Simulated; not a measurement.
# CoO3La, PBE +U: a self-consistent calculation at fixed positions

Program: an electronic-structure code (development build), plane waves with its own PAW datasets. The cell is a known structure type with other elements put in, at an estimated volume. It was generated, and needn't be a real material.

## Input

Lengths are in Å, energies in eV and positions fractional. Keys for the starting density, mixing and convergence are left out.

```yaml
crystal:
  lattice:
    - [3.93761905, 0.0, 0.0]
    - [0.0, 3.93761905, 0.0]
    - [0.0, 0.0, 3.93761905]
  atoms:
    - { symbol: Co, position: [0.0, 0.0, 0.0], spin: 4.0 }
    - { symbol: O, position: [0.5, 0.0, 0.0] }
    - { symbol: O, position: [0.0, 0.5, 0.0] }
    - { symbol: O, position: [0.0, 0.0, 0.5] }
    - { symbol: La, position: [0.5, 0.5, 0.5] }
kpoints:
  mp_grid: { grid: [5, 5, 5], shift: [0.0, 0.0, 0.0] }
magnetization:
  spin_polarized: true
scf:
  occupations: { method: gaussian, width: 0.0119 }
hamiltonian:
  pseudopotentials: { kind: paw }
  xc: pbe
  hubbard:
    projectors: all-electron-ortho-atomic
    sites: [{ species: Co, l: d, u_eff: 3.6 }]
basis:
  ecutwfc: 420
```

## Result

- Free energy: -13080.1118 eV per cell, -2616.0224 eV per atom (its zero depends on the PAW datasets)
- Energy extrapolated to zero smearing: -13080.1118 eV per cell
- Valence electrons: 46
- k-points at the start of the run: 63 (the crystal's symmetry wasn't imposed)
- Spin: collinear
- Total spin moment of the cell: about 2.0 μB

Electrons near each atom are the smooth valence density's integral over a sphere (radii in Å: Co 1.39, O 0.95, La 1.40). The spheres may overlap, only waves up to 11 Å⁻¹ are summed, and the values aren't ionic charges. The spin moments are the program's own, from other spheres that don't overlap.

| Atom | Electrons | Spin moment, μB |
|---|---|---|
| Co 1 | 17.25 | 1.99 |
| O 2 | 5.66 | -0.05 |
| O 3 | 5.66 | -0.05 |
| O 4 | 5.66 | -0.05 |
| La 5 | 8.04 | 0.01 |

Eigenvalues of the Hubbard occupation matrices (spin up; spin down):

- Co 1 3d: 0.83 0.83 0.99 0.99 1.00; 0.10 0.22 0.22 0.99 0.99

Long-wave Fourier components of the smooth valence density, as its integral over the cell times exp(-iG·r), in electrons:

| h k l | d, Å | Re | Im |
|---|---|---|---|
| 0 0 1 | 3.938 | 13.2 | 0.00 |
| 0 1 0 | 3.938 | 13.2 | 0.00 |
| 1 0 0 | 3.938 | 13.2 | 0.00 |
| 0 1 1 | 2.784 | 11.1 | 0.00 |
| 0 1 -1 | 2.784 | 11.1 | 0.00 |
| 1 0 1 | 2.784 | 11.1 | 0.00 |
| 1 0 -1 | 2.784 | 11.1 | 0.00 |
| 1 1 0 | 2.784 | 11.1 | 0.00 |
| 1 -1 0 | 2.784 | 11.1 | 0.00 |
| 1 1 1 | 2.273 | -2.26 | 0.00 |
| 1 1 -1 | 2.273 | -2.30 | 0.00 |
| 1 -1 1 | 2.273 | -2.30 | 0.00 |
| 1 -1 -1 | 2.273 | -2.30 | 0.00 |
| 0 0 2 | 1.969 | 19.5 | 0.00 |

This state isn't known to be the ground state.
